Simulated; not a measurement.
# S4Ni6Bi4, r2SCAN: a self-consistent calculation at fixed positions

Program: an electronic-structure code (development build), plane waves with its own PAW datasets. The cell is a known structure type with other elements put in, at an estimated volume. It was generated, and needn't be a real material.

## Input

Lengths are in Å, energies in eV and positions fractional. Keys for the starting density, mixing and convergence are left out.

```yaml
crystal:
  lattice:
    - [5.446243, 3.973079, 0.0]
    - [5.446243, -3.973079, 0.0]
    - [-0.061188, -3.973079, -5.726483]
  atoms:
    - { symbol: S, position: [0.4998, 0.7435, 0.1901] }
    - { symbol: S, position: [0.0664, 0.6903, 0.8099] }
    - { symbol: S, position: [0.5002, 0.2565, 0.8099] }
    - { symbol: S, position: [0.9336, 0.3097, 0.1901] }
    - { symbol: Ni, position: [0.0, 0.0, 0.5] }
    - { symbol: Ni, position: [0.5, 0.5, 0.5] }
    - { symbol: Bi, position: [0.5157, 0.2177, 0.298] }
    - { symbol: Bi, position: [0.4843, 0.7823, 0.702] }
    - { symbol: Ni, position: [0.2276, 0.018, 0.2096] }
    - { symbol: Ni, position: [0.7724, 0.982, 0.7904] }
    - { symbol: Bi, position: [0.994, 0.2509, 0.7431] }
    - { symbol: Bi, position: [0.006, 0.7491, 0.2569] }
    - { symbol: Ni, position: [0.7737, 0.7263, 0.5] }
    - { symbol: Ni, position: [0.2263, 0.2737, 0.5] }
kpoints:
  mp_grid: { grid: [3, 3, 3], shift: [0.5, 0.5, 0.5] }
magnetization:
  spin_polarized: false
scf:
  occupations: { method: fermi_dirac }
  lower_state_search: "off"
hamiltonian:
  pseudopotentials: { kind: paw }
  xc: r2scan
basis:
  ecutwfc: 500
```

## Result

- Free energy: -88343.2234 eV per cell, -6310.2302 eV per atom (its zero depends on the PAW datasets)
- Energy extrapolated to zero smearing: -88343.1521 eV per cell
- Valence electrons: 192
- k-points at the start of the run: 10
- Spin: not polarised

Electrons near each atom are the smooth valence density's integral over a sphere (radii in Å: S 1.32, Ni 1.38, Bi 1.40). The spheres may overlap, only waves up to 11 Å⁻¹ are summed, and the values aren't ionic charges.

| Atom | Electrons |
|---|---|
| S 1 | 5.43 |
| S 2 | 5.43 |
| S 3 | 5.43 |
| S 4 | 5.43 |
| Ni 5 | 17.91 |
| Ni 6 | 17.91 |
| Bi 7 | 12.87 |
| Bi 8 | 12.87 |
| Ni 9 | 17.89 |
| Ni 10 | 17.89 |
| Bi 11 | 12.91 |
| Bi 12 | 12.91 |
| Ni 13 | 17.93 |
| Ni 14 | 17.93 |

Long-wave Fourier components of the smooth valence density, as its integral over the cell times exp(-iG·r), in electrons:

| h k l | d, Å | Re | Im |
|---|---|---|---|
| 0 0 1 | 5.726 | -59.1 | 0.00 |
| 0 1 0 | 5.615 | 28.7 | 0.00 |
| 1 0 -1 | 5.615 | 28.7 | 0.00 |
| 0 1 1 | 5.585 | 8.81 | 0.00 |
| 1 0 0 | 5.585 | 8.81 | 0.00 |
| 1 1 0 | 5.446 | -0.05 | 0.00 |
| 1 -1 -1 | 3.973 | -2.48 | 0.00 |
| 1 1 -1 | 3.967 | 5.13 | 0.00 |
| 1 1 1 | 3.925 | -3.14 | 0.00 |
| 1 0 -2 | 3.290 | 11.1 | 0.00 |
| 0 1 -1 | 3.290 | 11.1 | 0.00 |
| 0 1 2 | 3.272 | -23.0 | 0.00 |
| 1 0 1 | 3.272 | -23.0 | 0.00 |
| 1 -1 -2 | 3.264 | 52.7 | 0.00 |

This state isn't known to be the ground state.
